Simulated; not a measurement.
# Sr2NBr, LDA: a self-consistent calculation at fixed positions

Program: an electronic-structure code (development build), plane waves with its own PAW datasets. The cell is a slab in vacuum. It was generated, and needn't be a real material.

## Input

Lengths are in Å, energies in eV and positions fractional. Keys for the starting density, mixing and convergence are left out.

```yaml
crystal:
  lattice:
    - [3.858399, 0.0, 0.0]
    - [1.861223, -7.308123, 0.0]
    - [0.0, 0.0, 11.035107]
  atoms:
    - { symbol: Sr, position: [0.398659, 0.329374, 0.104359] }
    - { symbol: Sr, position: [0.187058, 0.724868, 0.266498] }
    - { symbol: "N", position: [0.783659, 0.541385, 0.186906] }
    - { symbol: Br, position: [0.051709, 0.004995, 0.035377] }
kpoints:
  mp_grid: { grid: [5, 3, 1], shift: [0.5, 0.0, 0.0] }
magnetization:
  spin_polarized: false
scf:
  occupations: { method: gaussian, width: 0.0531 }
  lower_state_search: "off"
hamiltonian:
  pseudopotentials: { kind: paw }
  xc: lda
basis:
  ecutwfc: 420
```

## Result

- Free energy: -9958.8978 eV per cell, -2489.7245 eV per atom (its zero depends on the PAW datasets)
- Energy extrapolated to zero smearing: -9958.8978 eV per cell
- Valence electrons: 32
- k-points at the start of the run: 8
- Spin: not polarised

Electrons near each atom are the smooth valence density's integral over a sphere (radii in Å: Sr 1.40, N 1.02, Br 1.40). The spheres may overlap, only waves up to 11 Å⁻¹ are summed, and the values aren't ionic charges.

| Atom | Electrons |
|---|---|
| Sr 1 | 8.03 |
| Sr 2 | 8.10 |
| N 3 | 4.55 |
| Br 4 | 6.05 |

Long-wave Fourier components of the smooth valence density, as its integral over the cell times exp(-iG·r), in electrons:

| h k l | d, Å | Re | Im |
|---|---|---|---|
| 0 0 1 | 11.035 | 14.9 | -20.9 |
| 0 1 0 | 7.308 | -4.05 | 2.04 |
| 0 1 1 | 6.093 | 5.71 | 1.08 |
| 0 1 -1 | 6.093 | -3.46 | -12.6 |
| 0 0 2 | 5.518 | -3.94 | -11.7 |
| 0 1 2 | 4.404 | 1.56 | -4.98 |
| 0 1 -2 | 4.404 | 13.9 | -12.7 |
| 1 0 0 | 3.739 | 2.36 | -5.79 |
| 1 1 0 | 3.722 | 5.91 | 3.41 |
| 0 0 3 | 3.678 | -1.16 | -0.81 |
| 0 2 0 | 3.654 | -1.06 | 0.64 |
| 1 0 1 | 3.541 | -3.57 | -2.73 |
| 1 0 -1 | 3.541 | 3.71 | -0.64 |
| 1 1 1 | 3.527 | 4.09 | -1.97 |

This state isn't known to be the ground state.
